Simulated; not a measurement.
# Cs2Re2S2, PBE: a self-consistent calculation at fixed positions

Program: an electronic-structure code (development build), plane waves with its own PAW datasets. The cell is a known structure type with other elements put in, at an estimated volume. It was generated, and needn't be a real material.

## Input

Lengths are in Å, energies in eV and positions fractional. Keys for the starting density, mixing and convergence are left out.

```yaml
crystal:
  lattice:
    - [4.62270488, 0.0, 0.0]
    - [0.0, 4.62270488, 0.0]
    - [0.0, 0.0, 7.44101935]
  atoms:
    - { symbol: Cs, position: [0.0, 0.5, 0.6493] }
    - { symbol: Cs, position: [0.5, 0.0, 0.3507] }
    - { symbol: Re, position: [0.0, 0.0, 0.0], spin: 2, spin_axis: [0.38915, 0.60484, 0.69479] }
    - { symbol: Re, position: [0.5, 0.5, 0.0], spin: 2, spin_axis: [0.23504, 0.41999, -0.87657] }
    - { symbol: S, position: [0.0, 0.5, 0.2056] }
    - { symbol: S, position: [0.5, 0.0, 0.7944] }
kpoints:
  mp_grid: { grid: [4, 4, 3], shift: [0.5, 0.5, 0.0] }
magnetization:
  noncollinear: true
  spin_orbit: false
scf:
  occupations: { method: fermi_dirac, width: 0.0163 }
hamiltonian:
  pseudopotentials: { kind: paw }
  xc: pbe
basis:
  ecutwfc: 420
```

## Result

- Free energy: -34877.3115 eV per cell, -5812.8852 eV per atom (its zero depends on the PAW datasets)
- Energy extrapolated to zero smearing: -34877.3092 eV per cell
- Valence electrons: 60
- k-points at the start of the run: 6
- Spin: spinor wavefunctions
- Total spin moment of the cell: about (0.1, 0.1, 0.0) μB

Electrons near each atom are the smooth valence density's integral over a sphere (radii in Å: Cs 1.40, Re 1.40, S 1.32). The spheres may overlap, only waves up to 11 Å⁻¹ are summed, and the values aren't ionic charges. The spin moments are the program's own, under a smooth weight round each atom that overlaps its neighbours', so an atom can show some of a neighbour's spin and they needn't add up to the total.

| Atom | Electrons | Spin moment (x, y, z), μB |
|---|---|---|
| Cs 1 | 6.74 | 0.00, 0.00, 0.00 |
| Cs 2 | 6.74 | 0.00, 0.00, 0.00 |
| Re 3 | 13.19 | 0.15, 0.19, 1.35 |
| Re 4 | 13.19 | -0.11, -0.13, -1.37 |
| S 5 | 5.22 | 0.00, 0.00, 0.00 |
| S 6 | 5.22 | 0.00, 0.00, 0.00 |

Long-wave Fourier components of the smooth valence density, as its integral over the cell times exp(-iG·r), in electrons:

| h k l | d, Å | Re | Im |
|---|---|---|---|
| 0 0 1 | 7.441 | 21.3 | 0.00 |
| 0 1 1 | 3.927 | 0.00 | -0.23 |
| 0 1 -1 | 3.927 | 0.00 | 0.23 |
| 1 0 1 | 3.927 | 0.00 | 0.23 |
| 1 0 -1 | 3.927 | 0.00 | -0.23 |
| 0 0 2 | 3.720 | 11.2 | 0.00 |
| 1 1 0 | 3.269 | 4.86 | 0.00 |
| 1 -1 0 | 3.269 | 4.86 | 0.00 |
| 1 1 1 | 2.993 | 18.6 | 0.00 |
| 1 1 -1 | 2.993 | 18.6 | 0.00 |
| 1 -1 1 | 2.993 | 18.6 | 0.00 |
| 1 -1 -1 | 2.993 | 18.6 | 0.00 |
| 0 1 2 | 2.898 | 0.00 | 7.70 |
| 0 1 -2 | 2.898 | 0.00 | -7.70 |

This state isn't known to be the ground state.
